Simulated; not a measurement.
# P4Cr2, PBE: a self-consistent calculation at fixed positions

Program: an electronic-structure code (development build), plane waves with its own PAW datasets. The cell matches entry 2107004 of the Crystallography Open Database, at 1.028 times its volume per atom.

## Input

Lengths are in Å, energies in eV and positions fractional. Keys for the starting density, mixing and convergence are left out.

```yaml
crystal:
  lattice:
    - [0.0, 3.061657, 0.0]
    - [4.143933, -1.530828, 0.0]
    - [-0.620112, 1.530828, -6.235941]
  atoms:
    - { symbol: P, position: [0.6017, 0.8029, 0.5995] }
    - { symbol: P, position: [0.3983, 0.1971, 0.4005] }
    - { symbol: P, position: [0.1437, 0.2586, 0.9712] }
    - { symbol: P, position: [0.8563, 0.7414, 0.0288] }
    - { symbol: Cr, position: [0.8426, 0.3894, 0.7042] }
    - { symbol: Cr, position: [0.1574, 0.6106, 0.2958] }
kpoints:
  mp_grid: { grid: [6, 5, 3], shift: [0.0, 0.5, 0.0] }
magnetization:
  spin_polarized: false
scf:
  occupations: { method: fermi_dirac }
  lower_state_search: "off"
hamiltonian:
  pseudopotentials: { kind: paw }
  xc: pbe
basis:
  ecutwfc: 420
```

## Result

- Free energy: -9780.9054 eV per cell, -1630.1509 eV per atom (its zero depends on the PAW datasets)
- Energy extrapolated to zero smearing: -9780.8737 eV per cell
- Valence electrons: 48
- k-points at the start of the run: 46
- Spin: not polarised

Electrons near each atom are the smooth valence density's integral over a sphere (radii in Å: P 1.39, Cr 1.40). The spheres may overlap, only waves up to 11 Å⁻¹ are summed, and the values aren't ionic charges.

| Atom | Electrons |
|---|---|
| P 1 | 4.76 |
| P 2 | 4.76 |
| P 3 | 4.94 |
| P 4 | 4.94 |
| Cr 5 | 14.01 |
| Cr 6 | 14.01 |

Long-wave Fourier components of the smooth valence density, as its integral over the cell times exp(-iG·r), in electrons:

| h k l | d, Å | Re | Im |
|---|---|---|---|
| 0 0 1 | 6.236 | -5.80 | 0.00 |
| 0 1 0 | 4.124 | -15.6 | 0.00 |
| 0 1 -1 | 3.608 | -8.07 | 0.00 |
| 0 1 1 | 3.293 | 13.7 | 0.00 |
| 0 0 2 | 3.118 | -11.6 | 0.00 |
| 1 0 0 | 2.818 | 9.41 | 0.00 |
| 1 -1 1 | 2.818 | 9.40 | 0.00 |
| 1 -1 0 | 2.776 | -14.0 | 0.00 |
| 1 0 1 | 2.776 | -14.0 | 0.00 |
| 0 1 -2 | 2.615 | 13.9 | 0.00 |
| 1 -1 2 | 2.401 | 12.9 | 0.00 |
| 1 0 -1 | 2.401 | 12.9 | 0.00 |
| 0 1 2 | 2.377 | 6.95 | 0.00 |
| 1 0 2 | 2.325 | 1.72 | 0.00 |

This state isn't known to be the ground state.
